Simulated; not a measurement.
# ZrCo3B2, PBE +U: a self-consistent calculation at fixed positions

Program: an electronic-structure code (development build), plane waves with its own PAW datasets. The cell is strained, with displaced atoms. It was generated, and needn't be a real material.

## Input

Lengths are in Å, energies in eV and positions fractional. Keys for the starting density, mixing and convergence are left out.

```yaml
crystal:
  lattice:
    - [2.535417, 4.123507, 0.156924]
    - [-2.339611, 4.010459, 0.138594]
    - [0.01147, 0.106763, 2.948329]
  atoms:
    - { symbol: Zr, position: [0.997697, 0.04676, 0.057149] }
    - { symbol: Co, position: [0.449054, 0.520655, 0.467921] }
    - { symbol: Co, position: [0.512122, 0.001347, 0.440984] }
    - { symbol: Co, position: [0.985421, 0.512903, 0.422411] }
    - { symbol: B, position: [0.259997, 0.303775, 0.025676] }
    - { symbol: B, position: [0.643918, 0.649465, 0.97392] }
kpoints:
  mp_grid: { grid: [4, 5, 6], shift: [0.0, 0.5, 0.5] }
magnetization:
  spin_polarized: false
scf:
  occupations: { method: cold, width: 0.048 }
  lower_state_search: "off"
hamiltonian:
  pseudopotentials: { kind: paw }
  xc: pbe
  hubbard: { projectors: atomic, sites: [{ species: Co, l: d, u_eff: 5.3 }] }
basis:
  ecutwfc: 420
```

## Result

- Free energy: -19864.3354 eV per cell, -3310.7226 eV per atom (its zero depends on the PAW datasets)
- Energy extrapolated to zero smearing: -19864.3360 eV per cell
- Valence electrons: 69
- k-points at the start of the run: 60
- Spin: not polarised

Electrons near each atom are the smooth valence density's integral over a sphere (radii in Å: Zr 1.40, Co 1.39, B 1.15). The spheres may overlap, only waves up to 11 Å⁻¹ are summed, and the values aren't ionic charges.

| Atom | Electrons |
|---|---|
| Zr 1 | 10.46 |
| Co 2 | 17.69 |
| Co 3 | 17.86 |
| Co 4 | 18.14 |
| B 5 | 3.81 |
| B 6 | 3.22 |

Eigenvalues of the Hubbard occupation matrices (for one spin):

- Co 2 3d: 0.79 0.81 0.85 0.90 0.91
- Co 3 3d: 0.78 0.83 0.85 0.90 0.91
- Co 4 3d: 0.79 0.83 0.86 0.89 0.92

Long-wave Fourier components of the smooth valence density, as its integral over the cell times exp(-iG·r), in electrons:

| h k l | d, Å | Re | Im |
|---|---|---|---|
| 1 0 0 | 4.265 | -7.03 | -2.49 |
| 0 1 0 | 4.092 | -8.41 | 0.30 |
| 1 1 0 | 4.056 | -9.27 | 0.43 |
| 0 0 1 | 2.942 | -27.1 | -15.2 |
| 1 0 1 | 2.471 | 14.5 | 0.88 |
| 1 1 1 | 2.468 | 13.0 | 1.20 |
| 1 -1 0 | 2.435 | -6.18 | 5.37 |
| 0 1 1 | 2.426 | 13.4 | -1.58 |
| 2 1 0 | 2.412 | -4.46 | -8.31 |
| 1 0 -1 | 2.375 | 14.4 | 2.25 |
| 0 1 -1 | 2.353 | 13.1 | -5.28 |
| 1 2 0 | 2.318 | -6.10 | -1.65 |
| 1 1 -1 | 2.304 | 11.4 | -9.84 |
| 2 0 0 | 2.132 | 31.0 | 5.86 |

This state isn't known to be the ground state.
